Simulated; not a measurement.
# LaBi2O4Cd, PBE0: a self-consistent calculation at fixed positions

Program: an electronic-structure code (development build), plane waves with its own PAW datasets. The cell is a known structure type with other elements put in, at an estimated volume. It was generated, and needn't be a real material.

## Input

Lengths are in Å, energies in eV and positions fractional. Keys for the starting density, mixing and convergence are left out.

```yaml
crystal:
  lattice:
    - [3.846903, 0.0, 0.0]
    - [0.0, 3.846903, 0.0]
    - [0.0, 0.0, 9.284103]
  atoms:
    - { symbol: La, position: [0.0, 0.0, 0.0] }
    - { symbol: Bi, position: [0.5, 0.5, 0.7344] }
    - { symbol: Bi, position: [0.5, 0.5, 0.2656] }
    - { symbol: O, position: [0.5, 0.0, 0.847] }
    - { symbol: O, position: [0.0, 0.5, 0.847] }
    - { symbol: O, position: [0.5, 0.0, 0.153] }
    - { symbol: O, position: [0.0, 0.5, 0.153] }
    - { symbol: Cd, position: [0.0, 0.0, 0.5] }
kpoints:
  mp_grid: { grid: [3, 3, 1], shift: [0, 0, 0] }
magnetization:
  spin_polarized: false
scf:
  occupations: { method: fermi_dirac, width: 0.1212 }
hamiltonian:
  pseudopotentials: { kind: paw }
  xc: pbe0
basis:
  ecutwfc: 420
```

## Result

The hybrid ran on the mesh above. Its free energy and density were then corrected to a 5×5×2 mesh, by adding the change that a PBE run showed between the two meshes.

- Free energy: -41576.0621 eV per cell, -5197.0078 eV per atom (its zero depends on the PAW datasets)
- Valence electrons: 85
- k-points at the start of the run: 3
- Spin: not polarised

Electrons near each atom are the smooth valence density's integral over a sphere (radii in Å: La 1.40, Bi 1.40, O 0.95, Cd 1.40). The spheres may overlap, only waves up to 11 Å⁻¹ are summed, and the values aren't ionic charges.

| Atom | Electrons |
|---|---|
| La 1 | 8.40 |
| Bi 2 | 12.82 |
| Bi 3 | 12.82 |
| O 4 | 5.79 |
| O 5 | 5.79 |
| O 6 | 5.79 |
| O 7 | 5.79 |
| Cd 8 | 18.66 |

Long-wave Fourier components of the smooth valence density, as its integral over the cell times exp(-iG·r), in electrons:

| h k l | d, Å | Re | Im |
|---|---|---|---|
| 0 0 1 | 9.284 | 1.34 | 0.00 |
| 0 0 2 | 4.642 | -5.32 | 0.00 |
| 0 1 0 | 3.847 | 1.86 | 0.00 |
| 1 0 0 | 3.847 | 1.86 | 0.00 |
| 0 1 1 | 3.554 | -7.64 | 0.00 |
| 0 1 -1 | 3.554 | -7.64 | 0.00 |
| 1 0 1 | 3.554 | -7.64 | 0.00 |
| 1 0 -1 | 3.554 | -7.64 | 0.00 |
| 0 0 3 | 3.095 | -22.7 | 0.00 |
| 0 1 2 | 2.962 | 32.5 | 0.00 |
| 0 1 -2 | 2.962 | 32.5 | 0.00 |
| 1 0 2 | 2.962 | 32.5 | 0.00 |
| 1 0 -2 | 2.962 | 32.5 | 0.00 |
| 1 1 0 | 2.720 | 12.8 | 0.00 |

This state isn't known to be the ground state.
